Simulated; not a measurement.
# Ba2EuCu2S5, PBE +U: a self-consistent calculation at fixed positions

Program: an electronic-structure code (development build), plane waves with its own PAW datasets. The cell is a crystal's, with a point defect. It was generated, and needn't be a real material.

## Input

Lengths are in Å, energies in eV and positions fractional. Keys for the starting density, mixing and convergence are left out.

```yaml
crystal:
  lattice:
    - [-0.073641, 4.108573, -0.047164]
    - [6.842578, -2.175607, 0.06139]
    - [-2.789598, 2.198958, -8.545054]
  atoms:
    - { symbol: Ba, position: [0.993935, 0.985615, 0.010452] }
    - { symbol: Ba, position: [0.180687, 0.652138, 0.314776] }
    - { symbol: Eu, position: [0.832435, 0.355409, 0.696205], spin: 7.0 }
    - { symbol: Cu, position: [0.552262, 0.805521, 0.704018], spin: 1.0 }
    - { symbol: Cu, position: [0.414896, 0.173614, 0.300053], spin: 1.0 }
    - { symbol: S, position: [0.13333, 0.984513, 0.68702] }
    - { symbol: S, position: [0.86727, 0.011428, 0.305545] }
    - { symbol: S, position: [0.350892, 0.699423, 0.943924] }
    - { symbol: S, position: [0.626713, 0.314882, 0.068811] }
    - { symbol: S, position: [0.489476, 0.487512, 0.499173] }
kpoints:
  mp_grid: { grid: [5, 3, 2], shift: [0.0, 0.5, 0.0] }
magnetization:
  spin_polarized: true
scf:
  occupations: { method: fermi_dirac, width: 0.0475 }
hamiltonian:
  pseudopotentials: { kind: paw }
  xc: pbe
  hubbard:
    sites:
      - { species: Cu, l: d, u_eff: 2.86 }
      - { species: Eu, l: f, u_eff: 2.96 }
    projectors: all-electron-ortho-atomic
basis:
  ecutwfc: 420
```

## Result

- Free energy: -38435.8719 eV per cell, -3843.5872 eV per atom (its zero depends on the PAW datasets)
- Energy extrapolated to zero smearing: -38435.8358 eV per cell
- Valence electrons: 105
- k-points at the start of the run: 16
- Spin: collinear
- Total spin moment of the cell: about 5.8 μB

Electrons near each atom are the smooth valence density's integral over a sphere (radii in Å: Ba 1.40, Eu 1.40, Cu 1.40, S 1.32). The spheres may overlap, only waves up to 11 Å⁻¹ are summed, and the values aren't ionic charges. The spin moments are the program's own, from other spheres that don't overlap.

| Atom | Electrons | Spin moment, μB |
|---|---|---|
| Ba 1 | 7.64 | -0.03 |
| Ba 2 | 7.36 | -0.01 |
| Eu 3 | 14.67 | 6.73 |
| Cu 4 | 18.52 | -0.09 |
| Cu 5 | 18.67 | -0.10 |
| S 6 | 5.29 | -0.10 |
| S 7 | 5.47 | -0.08 |
| S 8 | 5.33 | -0.16 |
| S 9 | 5.23 | -0.19 |
| S 10 | 5.42 | -0.08 |

Long-wave Fourier components of the smooth valence density, as its integral over the cell times exp(-iG·r), in electrons:

| h k l | d, Å | Re | Im |
|---|---|---|---|
| 0 0 1 | 8.504 | -10.1 | 5.84 |
| 0 1 0 | 6.463 | 10.1 | -3.74 |
| 0 1 -1 | 6.153 | 24.8 | 9.36 |
| 0 1 1 | 4.512 | -14.7 | -3.71 |
| 0 0 2 | 4.252 | -30.8 | -4.43 |
| 0 1 -2 | 4.206 | -12.0 | 0.75 |
| 1 -1 1 | 3.945 | -23.2 | -7.96 |
| 1 0 0 | 3.847 | -19.5 | 2.17 |
| 1 -1 0 | 3.747 | -6.04 | -1.51 |
| 1 0 1 | 3.728 | -10.6 | 1.64 |
| 1 -1 2 | 3.431 | 21.5 | 3.28 |
| 0 2 -1 | 3.393 | 35.8 | 4.13 |
| 1 0 -1 | 3.318 | 25.6 | -2.40 |
| 0 2 0 | 3.231 | -15.6 | 5.45 |

This state isn't known to be the ground state.
